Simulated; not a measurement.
# TlNi4P3, PBE: a self-consistent calculation at fixed positions

Program: an electronic-structure code (development build), plane waves with its own PAW datasets. The cell is a known structure type with other elements put in, then strained and with its atoms displaced. It was generated, and needn't be a real material.

## Input

Lengths are in Å, energies in eV and positions fractional. Keys for the starting density, mixing and convergence are left out.

```yaml
crystal:
  lattice:
    - [3.892351, -0.012761, -0.000589]
    - [-0.012761, 3.896427, 0.002111]
    - [-0.001462, 0.005236, 9.657731]
  atoms:
    - { symbol: Tl, position: [0.065191, 0.009148, 0.477582] }
    - { symbol: Ni, position: [0.032758, 0.483654, 0.170944] }
    - { symbol: Ni, position: [0.513096, 0.019388, 0.156653] }
    - { symbol: Ni, position: [0.025842, 0.4495, 0.824981] }
    - { symbol: Ni, position: [0.505249, 0.074803, 0.862885] }
    - { symbol: P, position: [0.481347, 0.484161, 0.253926] }
    - { symbol: P, position: [0.529113, 0.57013, 0.714561] }
    - { symbol: P, position: [0.998694, 0.997655, 0.009841] }
kpoints:
  mp_grid: { grid: [5, 5, 2], shift: [0.0, 0.5, 0.5] }
magnetization:
  spin_polarized: false
scf:
  occupations: { method: fermi_dirac }
  lower_state_search: "off"
hamiltonian:
  pseudopotentials: { kind: paw }
  xc: pbe
basis:
  ecutwfc: 420
```

## Result

- Free energy: -37070.7608 eV per cell, -4633.8451 eV per atom (its zero depends on the PAW datasets)
- Energy extrapolated to zero smearing: -37070.6585 eV per cell
- Valence electrons: 100
- k-points at the start of the run: 25
- Spin: not polarised

Electrons near each atom are the smooth valence density's integral over a sphere (radii in Å: Tl 1.40, Ni 1.38, P 1.39). The spheres may overlap, only waves up to 11 Å⁻¹ are summed, and the values aren't ionic charges.

| Atom | Electrons |
|---|---|
| Tl 1 | 11.13 |
| Ni 2 | 18.09 |
| Ni 3 | 18.00 |
| Ni 4 | 17.69 |
| Ni 5 | 17.66 |
| P 6 | 5.41 |
| P 7 | 4.48 |
| P 8 | 4.58 |

Long-wave Fourier components of the smooth valence density, as its integral over the cell times exp(-iG·r), in electrons:

| h k l | d, Å | Re | Im |
|---|---|---|---|
| 0 0 1 | 9.658 | 28.7 | -3.15 |
| 0 0 2 | 4.829 | -20.4 | 1.63 |
| 0 1 0 | 3.896 | 5.20 | -14.5 |
| 1 0 0 | 3.892 | 4.79 | -7.06 |
| 0 1 1 | 3.615 | 3.12 | -10.7 |
| 0 1 -1 | 3.612 | -6.82 | -5.08 |
| 1 0 -1 | 3.611 | -7.59 | 1.37 |
| 1 0 1 | 3.610 | -9.78 | 1.85 |
| 0 0 3 | 3.219 | -56.9 | 0.78 |
| 0 1 2 | 3.034 | 26.9 | 6.79 |
| 1 0 -2 | 3.031 | 2.39 | -1.35 |
| 0 1 -2 | 3.031 | 12.3 | 1.27 |
| 1 0 2 | 3.030 | 4.23 | 0.61 |
| 1 -1 0 | 2.763 | -38.6 | 2.20 |

This state isn't known to be the ground state.
